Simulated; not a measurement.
# Cu6S6, a composed functional: a self-consistent calculation at fixed positions

Program: an electronic-structure code (development build), plane waves with its own PAW datasets. The cell is a known structure type with other elements put in, at an estimated volume. It was generated, and needn't be a real material.

## Input

Lengths are in Å, energies in eV and positions fractional. Keys for the starting density, mixing and convergence are left out.

```yaml
crystal:
  lattice:
    - [1.784444, 3.090748, 0.0]
    - [-1.784444, 3.090748, 0.0]
    - [0.0, 0.0, 11.600332]
  atoms:
    - { symbol: Cu, position: [0.3333, 0.3334, 0.75] }
    - { symbol: Cu, position: [0.6666, 0.6667, 0.25] }
    - { symbol: S, position: [0.0, 0.0, 0.112] }
    - { symbol: S, position: [0.0, 0.0, 0.612] }
    - { symbol: S, position: [0.0, 0.0, 0.388] }
    - { symbol: S, position: [0.0, 0.0, 0.888] }
    - { symbol: S, position: [0.3333, 0.3334, 0.25] }
    - { symbol: S, position: [0.6666, 0.6667, 0.75] }
    - { symbol: Cu, position: [0.3333, 0.3334, 0.032] }
    - { symbol: Cu, position: [0.6666, 0.6667, 0.532] }
    - { symbol: Cu, position: [0.3333, 0.3334, 0.468] }
    - { symbol: Cu, position: [0.6667, 0.6667, 0.968] }
kpoints:
  mp_grid: { grid: [6, 6, 2], shift: [0.0, 0.0, 0.0] }
magnetization:
  spin_polarized: false
scf:
  occupations: { method: gaussian, width: 0.0448 }
  lower_state_search: "off"
hamiltonian:
  pseudopotentials: { kind: paw }
  xc: { exchange: r2scan, correlation: pbe }
basis:
  ecutwfc: 500
```

## Result

- Free energy: -45206.7283 eV per cell, -3767.2274 eV per atom (its zero depends on the PAW datasets)
- Energy extrapolated to zero smearing: -45206.7260 eV per cell
- Valence electrons: 150
- k-points at the start of the run: 40
- Spin: not polarised

Electrons near each atom are the smooth valence density's integral over a sphere (radii in Å: Cu 1.40, S 1.32). The spheres may overlap, only waves up to 11 Å⁻¹ are summed, and the values aren't ionic charges.

| Atom | Electrons |
|---|---|
| Cu 1 | 19.85 |
| Cu 2 | 19.85 |
| S 3 | 5.75 |
| S 4 | 5.75 |
| S 5 | 5.75 |
| S 6 | 5.75 |
| S 7 | 6.15 |
| S 8 | 6.15 |
| Cu 9 | 19.63 |
| Cu 10 | 19.63 |
| Cu 11 | 19.63 |
| Cu 12 | 19.63 |

Long-wave Fourier components of the smooth valence density, as its integral over the cell times exp(-iG·r), in electrons:

| h k l | d, Å | Re | Im |
|---|---|---|---|
| 0 0 2 | 5.800 | 23.0 | 0.00 |
| 1 1 0 | 3.091 | -36.0 | 0.00 |
| 1 0 0 | 3.091 | -36.0 | -0.01 |
| 0 1 0 | 3.091 | -36.1 | 0.01 |
| 1 1 1 | 2.987 | -10.6 | 0.00 |
| 1 1 -1 | 2.987 | 10.6 | 0.01 |
| 1 0 1 | 2.987 | 10.6 | 0.01 |
| 1 0 -1 | 2.987 | -10.6 | 0.00 |
| 0 1 1 | 2.987 | 10.6 | 0.00 |
| 0 1 -1 | 2.987 | -10.6 | 0.00 |
| 0 0 4 | 2.900 | 64.3 | 0.00 |
| 1 1 2 | 2.728 | -8.10 | 0.00 |
| 1 1 -2 | 2.728 | -8.09 | 0.01 |
| 1 0 2 | 2.728 | -8.09 | 0.00 |

This state isn't known to be the ground state.
